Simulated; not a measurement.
# KC4O6Br, PBE: a self-consistent calculation at fixed positions

Program: an electronic-structure code (development build), plane waves with its own PAW datasets. The cell is a known structure type with other elements put in, then strained and with its atoms displaced. It was generated, and needn't be a real material.

## Input

Lengths are in Å, energies in eV and positions fractional. Keys for the starting density, mixing and convergence are left out.

```yaml
crystal:
  lattice:
    - [4.62593, -0.02441, -0.029999]
    - [-2.334104, 3.99996, -0.021065]
    - [-0.051101, -0.070937, 7.942601]
  atoms:
    - { symbol: K, position: [0.000321, 0.003972, 0.498791] }
    - { symbol: C, position: [0.329079, 0.673394, 0.209964] }
    - { symbol: C, position: [0.655427, 0.321519, 0.208208] }
    - { symbol: C, position: [0.324025, 0.656006, 0.791188] }
    - { symbol: C, position: [0.65982, 0.334598, 0.792049] }
    - { symbol: O, position: [0.505004, 0.002756, 0.316925] }
    - { symbol: O, position: [0.50215, 0.49644, 0.321119] }
    - { symbol: O, position: [0.998236, 0.50649, 0.318613] }
    - { symbol: O, position: [0.0043, 0.496266, 0.683992] }
    - { symbol: O, position: [0.500288, 0.512575, 0.680917] }
    - { symbol: O, position: [0.495801, 0.997934, 0.679581] }
    - { symbol: Br, position: [0.998678, 0.002095, 3.8e-05] }
kpoints:
  mp_grid: { grid: [5, 5, 3], shift: [0.0, 0.5, 0.5] }
magnetization:
  spin_polarized: false
scf:
  occupations: { method: fermi_dirac, width: 0.101 }
  lower_state_search: "off"
hamiltonian:
  pseudopotentials: { kind: paw }
  xc: pbe
basis:
  ecutwfc: 420
```

## Result

- Free energy: -8710.3638 eV per cell, -725.8637 eV per atom (its zero depends on the PAW datasets)
- Energy extrapolated to zero smearing: -8710.2602 eV per cell
- Valence electrons: 68
- k-points at the start of the run: 38
- Spin: not polarised

Electrons near each atom are the smooth valence density's integral over a sphere (radii in Å: K 1.40, C 1.06, O 0.95, Br 1.40). The spheres may overlap, only waves up to 11 Å⁻¹ are summed, and the values aren't ionic charges.

| Atom | Electrons |
|---|---|
| K 1 | 7.93 |
| C 2 | 3.69 |
| C 3 | 3.75 |
| C 4 | 3.82 |
| C 5 | 3.62 |
| O 6 | 5.71 |
| O 7 | 5.61 |
| O 8 | 5.64 |
| O 9 | 5.68 |
| O 10 | 5.65 |
| O 11 | 5.61 |
| Br 12 | 5.80 |

Long-wave Fourier components of the smooth valence density, as its integral over the cell times exp(-iG·r), in electrons:

| h k l | d, Å | Re | Im |
|---|---|---|---|
| 0 0 1 | 7.941 | -12.6 | -0.05 |
| 1 -1 0 | 4.020 | -4.90 | 0.29 |
| 0 1 0 | 3.987 | -4.78 | 0.01 |
| 1 0 0 | 3.982 | -4.96 | -0.22 |
| 0 0 2 | 3.971 | -18.1 | 0.18 |
| 1 -1 -1 | 3.590 | 1.10 | -0.44 |
| 0 1 -1 | 3.589 | 0.69 | 0.39 |
| 1 0 -1 | 3.589 | 0.09 | -0.11 |
| 1 -1 1 | 3.583 | -0.59 | 0.03 |
| 0 1 1 | 3.538 | 0.15 | -0.60 |
| 1 0 1 | 3.531 | 0.97 | 0.12 |
| 1 0 -2 | 2.841 | 16.1 | -0.07 |
| 0 1 -2 | 2.839 | 15.6 | 0.08 |
| 1 -1 -2 | 2.828 | 15.5 | -0.18 |

This state isn't known to be the ground state.
